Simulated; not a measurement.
# Cl4F12, a composed functional: a self-consistent calculation at fixed positions

Program: an electronic-structure code (development build), plane waves with its own PAW datasets. The cell is disordered. It was generated, and needn't be a real material.

## Input

Lengths are in Å, energies in eV and positions fractional. Keys for the starting density, mixing and convergence are left out.

```yaml
crystal:
  lattice:
    - [4.044744, 5.1715, 1.2956]
    - [-2.671874, 5.431057, 0.049295]
    - [1.49041, -0.335482, 7.968403]
  atoms:
    - { symbol: Cl, position: [0.441823, 0.399909, 0.110318] }
    - { symbol: Cl, position: [0.349226, 0.732212, 0.833439] }
    - { symbol: Cl, position: [0.54882, 0.722592, 0.37584] }
    - { symbol: Cl, position: [0.032149, 0.807229, 0.444198] }
    - { symbol: F, position: [0.359351, 0.215998, 0.564392] }
    - { symbol: F, position: [0.739746, 0.907944, 0.98549] }
    - { symbol: F, position: [0.930956, 0.083706, 0.783905] }
    - { symbol: F, position: [0.802664, 0.496347, 0.959163] }
    - { symbol: F, position: [0.647942, 0.920863, 0.730977] }
    - { symbol: F, position: [0.01677, 0.595384, 0.726729] }
    - { symbol: F, position: [0.66002, 0.262307, 0.638142] }
    - { symbol: F, position: [0.011481, 0.734614, 0.113983] }
    - { symbol: F, position: [0.731404, 0.204088, 0.334464] }
    - { symbol: F, position: [0.881119, 0.456318, 0.517995] }
    - { symbol: F, position: [0.353822, 0.993, 0.153276] }
    - { symbol: F, position: [0.007055, 0.169496, 0.07295] }
kpoints:
  mp_grid: { grid: [3, 4, 3], shift: [0.0, 0.0, 0.5] }
magnetization:
  spin_polarized: false
scf:
  occupations: { method: fermi_dirac }
  lower_state_search: "off"
hamiltonian:
  pseudopotentials: { kind: paw }
  xc: { exchange: { pbe: 0.48, rpbe: 0.52 }, correlation: lda }
basis:
  ecutwfc: 420
```

## Result

- Free energy: -14179.1704 eV per cell, -886.1982 eV per atom (its zero depends on the PAW datasets)
- Energy extrapolated to zero smearing: -14178.5096 eV per cell
- Valence electrons: 112
- k-points at the start of the run: 19
- Spin: not polarised

Electrons near each atom are the smooth valence density's integral over a sphere (radii in Å: Cl 1.28, F 0.96). The spheres may overlap, only waves up to 11 Å⁻¹ are summed, and the values aren't ionic charges.

| Atom | Electrons |
|---|---|
| Cl 1 | 5.67 |
| Cl 2 | 5.62 |
| Cl 3 | 5.67 |
| Cl 4 | 5.65 |
| F 5 | 6.34 |
| F 6 | 6.31 |
| F 7 | 6.34 |
| F 8 | 6.32 |
| F 9 | 6.35 |
| F 10 | 6.32 |
| F 11 | 6.32 |
| F 12 | 6.37 |
| F 13 | 6.35 |
| F 14 | 6.35 |
| F 15 | 6.36 |
| F 16 | 6.32 |

Long-wave Fourier components of the smooth valence density, as its integral over the cell times exp(-iG·r), in electrons:

| h k l | d, Å | Re | Im |
|---|---|---|---|
| 0 0 1 | 7.547 | 4.83 | 6.99 |
| 1 0 0 | 5.660 | 7.38 | 19.3 |
| 1 0 1 | 5.566 | -2.04 | 2.57 |
| 1 1 0 | 5.341 | 1.06 | 4.67 |
| 0 1 0 | 5.283 | 6.30 | -0.36 |
| 0 1 -1 | 4.976 | 6.65 | 9.83 |
| 1 1 1 | 4.513 | -3.84 | -8.90 |
| 1 1 -1 | 4.222 | 6.86 | 1.05 |
| 1 0 -1 | 3.914 | 13.4 | -4.52 |
| 0 1 1 | 3.881 | 5.47 | 6.99 |
| 1 0 2 | 3.822 | -4.73 | 3.33 |
| 0 0 2 | 3.774 | 4.39 | -12.5 |
| 0 1 -2 | 3.534 | 2.84 | -2.19 |
| 1 -1 1 | 3.388 | 1.41 | 3.46 |

This state isn't known to be the ground state.
